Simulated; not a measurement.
# O8Sn2Hg4, r2SCAN: a self-consistent calculation at fixed positions

Program: an electronic-structure code (development build), plane waves with its own PAW datasets. The cell is a known structure type with other elements put in, then strained and with its atoms displaced. It was generated, and needn't be a real material.

## Input

Lengths are in Å, energies in eV and positions fractional. Keys for the starting density, mixing and convergence are left out.

```yaml
crystal:
  lattice:
    - [-3.592609, 5.528086, 0.029822]
    - [3.553432, 0.007911, 6.141952]
    - [3.226293, 5.299813, 0.195379]
  atoms:
    - { symbol: O, position: [0.26211, 0.082656, 0.214613] }
    - { symbol: O, position: [0.834327, 0.116262, 0.190264] }
    - { symbol: O, position: [0.241914, 0.42267, 0.767311] }
    - { symbol: O, position: [0.182672, 0.442799, 0.279043] }
    - { symbol: O, position: [0.680538, 0.904502, 0.852964] }
    - { symbol: O, position: [0.228766, 0.940114, 0.750661] }
    - { symbol: O, position: [0.768756, 0.570964, 0.226931] }
    - { symbol: O, position: [0.82033, 0.585702, 0.717125] }
    - { symbol: Sn, position: [0.100825, 0.242386, 0.135718] }
    - { symbol: Sn, position: [0.909068, 0.768038, 0.888682] }
    - { symbol: Hg, position: [0.451098, 0.276776, 0.453133] }
    - { symbol: Hg, position: [0.791878, 0.24855, 0.817219] }
    - { symbol: Hg, position: [0.548437, 0.759433, 0.547512] }
    - { symbol: Hg, position: [0.231708, 0.795628, 0.168283] }
kpoints:
  mp_grid: { grid: [4, 3, 4], shift: [0.0, 0.0, 0.5] }
magnetization:
  spin_polarized: false
scf:
  occupations: { method: fermi_dirac }
  lower_state_search: "off"
hamiltonian:
  pseudopotentials: { kind: paw }
  xc: r2scan
basis:
  ecutwfc: 500
```

## Result

- Free energy: -71922.4021 eV per cell, -5137.3144 eV per atom (its zero depends on the PAW datasets)
- Energy extrapolated to zero smearing: -71922.3971 eV per cell
- Valence electrons: 156
- k-points at the start of the run: 24
- Spin: not polarised

Electrons near each atom are the smooth valence density's integral over a sphere (radii in Å: O 0.95, Sn 1.40, Hg 1.40). The spheres may overlap, only waves up to 11 Å⁻¹ are summed, and the values aren't ionic charges.

| Atom | Electrons |
|---|---|
| O 1 | 5.73 |
| O 2 | 6.04 |
| O 3 | 5.69 |
| O 4 | 5.61 |
| O 5 | 5.58 |
| O 6 | 5.81 |
| O 7 | 5.82 |
| O 8 | 5.59 |
| Sn 9 | 14.33 |
| Sn 10 | 13.44 |
| Hg 11 | 18.54 |
| Hg 12 | 18.39 |
| Hg 13 | 18.33 |
| Hg 14 | 18.45 |

Long-wave Fourier components of the smooth valence density, as its integral over the cell times exp(-iG·r), in electrons:

| h k l | d, Å | Re | Im |
|---|---|---|---|
| 0 1 0 | 6.050 | 3.72 | -1.19 |
| 1 0 1 | 5.401 | 5.55 | 0.29 |
| 1 -1 0 | 5.376 | -0.68 | -0.35 |
| 1 0 0 | 5.292 | -1.01 | -2.37 |
| 0 1 1 | 5.198 | 5.13 | 0.02 |
| 0 0 1 | 4.952 | 4.62 | -1.10 |
| 1 1 1 | 4.119 | 8.24 | -3.95 |
| 1 -1 1 | 3.945 | -17.4 | -2.48 |
| 1 -1 -1 | 3.401 | -7.52 | 3.59 |
| 0 2 1 | 3.373 | -7.24 | -2.36 |
| 1 -2 0 | 3.368 | -11.9 | 2.07 |
| 1 1 0 | 3.307 | -1.35 | -7.79 |
| 0 1 -1 | 3.175 | 14.6 | 2.56 |
| 2 0 1 | 3.175 | -42.6 | 2.19 |

This state isn't known to be the ground state.
